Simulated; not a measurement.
# CsBeH3, a composed functional: a self-consistent calculation at fixed positions

Program: an electronic-structure code (development build), plane waves with its own PAW datasets. The cell is a known structure type with other elements put in, at an estimated volume. It was generated, and needn't be a real material.

## Input

Lengths are in Å, energies in eV and positions fractional. Keys for the starting density, mixing and convergence are left out.

```yaml
crystal:
  lattice:
    - [3.651592, 0.0, 0.0]
    - [0.0, 3.651592, 0.0]
    - [0.0, 0.0, 3.651592]
  atoms:
    - { symbol: Cs, position: [0.5, 0.5, 0.5] }
    - { symbol: Be, position: [0.0, 0.0, 0.0] }
    - { symbol: H, position: [0.0, 0.0, 0.5] }
    - { symbol: H, position: [0.5, 0.0, 0.0] }
    - { symbol: H, position: [0.0, 0.5, 0.0] }
kpoints:
  mp_grid: { grid: [3, 3, 3], shift: [0, 0, 0] }
magnetization:
  spin_polarized: false
scf:
  occupations: { method: fermi_dirac }
hamiltonian:
  pseudopotentials: { kind: paw }
  xc: { exchange: pbe, correlation: pbe, exx: { coeff: 0.318 } }
basis:
  ecutwfc: 420
```

## Result

The hybrid ran on the mesh above. Its free energy and density were then corrected to a 5×5×5 mesh, by adding the change that a PBE run showed between the two meshes.

- Free energy: -5814.8148 eV per cell, -1162.9630 eV per atom (its zero depends on the PAW datasets)
- Valence electrons: 14
- k-points at the start of the run: 4
- Spin: not polarised

Electrons near each atom are the smooth valence density's integral over a sphere (radii in Å: Cs 1.40, Be 1.31, H 0.66). The spheres may overlap, only waves up to 11 Å⁻¹ are summed, and the values aren't ionic charges.

| Atom | Electrons |
|---|---|
| Cs 1 | 6.89 |
| Be 2 | 1.65 |
| H 3 | 0.68 |
| H 4 | 0.68 |
| H 5 | 0.68 |

Long-wave Fourier components of the smooth valence density, as its integral over the cell times exp(-iG·r), in electrons:

| h k l | d, Å | Re | Im |
|---|---|---|---|
| 0 0 1 | 3.652 | -2.65 | 0.00 |
| 0 1 0 | 3.652 | -2.65 | 0.00 |
| 1 0 0 | 3.652 | -2.65 | 0.00 |
| 0 1 1 | 2.582 | 1.62 | 0.00 |
| 0 1 -1 | 2.582 | 1.62 | 0.00 |
| 1 0 1 | 2.582 | 1.62 | 0.00 |
| 1 0 -1 | 2.582 | 1.62 | 0.00 |
| 1 1 0 | 2.582 | 1.62 | 0.00 |
| 1 -1 0 | 2.582 | 1.62 | 0.00 |
| 1 1 1 | 2.108 | -2.41 | 0.00 |
| 1 1 -1 | 2.108 | -2.41 | 0.00 |
| 1 -1 1 | 2.108 | -2.41 | 0.00 |
| 1 -1 -1 | 2.108 | -2.41 | 0.00 |
| 0 0 2 | 1.826 | 1.42 | 0.00 |

This state isn't known to be the ground state.
